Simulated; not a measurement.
# TiCu2Br4, a composed functional: a self-consistent calculation at fixed positions

Program: an electronic-structure code (development build), plane waves with its own PAW datasets. The cell is a known structure type with other elements put in, then strained and with its atoms displaced. It was generated, and needn't be a real material.

## Input

Lengths are in Å, energies in eV and positions fractional. Keys for the starting density, mixing and convergence are left out.

```yaml
crystal:
  lattice:
    - [5.397381, -0.056466, -0.076601]
    - [-0.056466, 5.734369, -0.025622]
    - [-0.077294, -0.025854, 5.578744]
  atoms:
    - { symbol: Ti, position: [0.979038, 0.995106, 0.987774] }
    - { symbol: Cu, position: [0.014027, 0.504254, 0.518097] }
    - { symbol: Cu, position: [0.494223, 0.003175, 0.477558] }
    - { symbol: Br, position: [0.255905, 0.255522, 0.270484] }
    - { symbol: Br, position: [0.245332, 0.744299, 0.746927] }
    - { symbol: Br, position: [0.763146, 0.736243, 0.290302] }
    - { symbol: Br, position: [0.772359, 0.249652, 0.713632] }
kpoints:
  mp_grid: { grid: [4, 3, 3], shift: [0.0, 0.5, 0.0] }
magnetization:
  spin_polarized: false
scf:
  occupations: { method: fermi_dirac }
  lower_state_search: "off"
hamiltonian:
  pseudopotentials: { kind: paw }
  xc: { exchange: rpw86, correlation: lyp }
basis:
  ecutwfc: 420
```

## Result

- Free energy: -27102.2335 eV per cell, -3871.7476 eV per atom (its zero depends on the PAW datasets)
- Energy extrapolated to zero smearing: -27102.1084 eV per cell
- Valence electrons: 78
- k-points at the start of the run: 19
- Spin: not polarised

Electrons near each atom are the smooth valence density's integral over a sphere (radii in Å: Ti 1.40, Cu 1.40, Br 1.40). The spheres may overlap, only waves up to 11 Å⁻¹ are summed, and the values aren't ionic charges.

| Atom | Electrons |
|---|---|
| Ti 1 | 10.93 |
| Cu 2 | 19.00 |
| Cu 3 | 18.68 |
| Br 4 | 6.24 |
| Br 5 | 6.30 |
| Br 6 | 6.25 |
| Br 7 | 6.33 |

Long-wave Fourier components of the smooth valence density, as its integral over the cell times exp(-iG·r), in electrons:

| h k l | d, Å | Re | Im |
|---|---|---|---|
| 0 1 0 | 5.733 | 9.25 | 0.41 |
| 0 0 1 | 5.577 | -27.8 | 0.36 |
| 1 0 0 | 5.395 | 10.9 | -0.93 |
| 0 1 -1 | 4.017 | 9.16 | 3.60 |
| 0 1 1 | 3.979 | 8.50 | -2.55 |
| 1 -1 0 | 3.970 | -23.5 | 0.85 |
| 1 0 -1 | 3.933 | 8.29 | -3.52 |
| 1 1 0 | 3.889 | -23.4 | 2.94 |
| 1 0 1 | 3.824 | 8.23 | 6.99 |
| 1 -1 -1 | 3.256 | 38.5 | 12.6 |
| 1 1 -1 | 3.231 | 37.7 | -14.0 |
| 1 -1 1 | 3.213 | 35.7 | -10.9 |
| 1 1 1 | 3.151 | 37.5 | 13.1 |
| 0 2 0 | 2.867 | 25.3 | -1.39 |

This state isn't known to be the ground state.
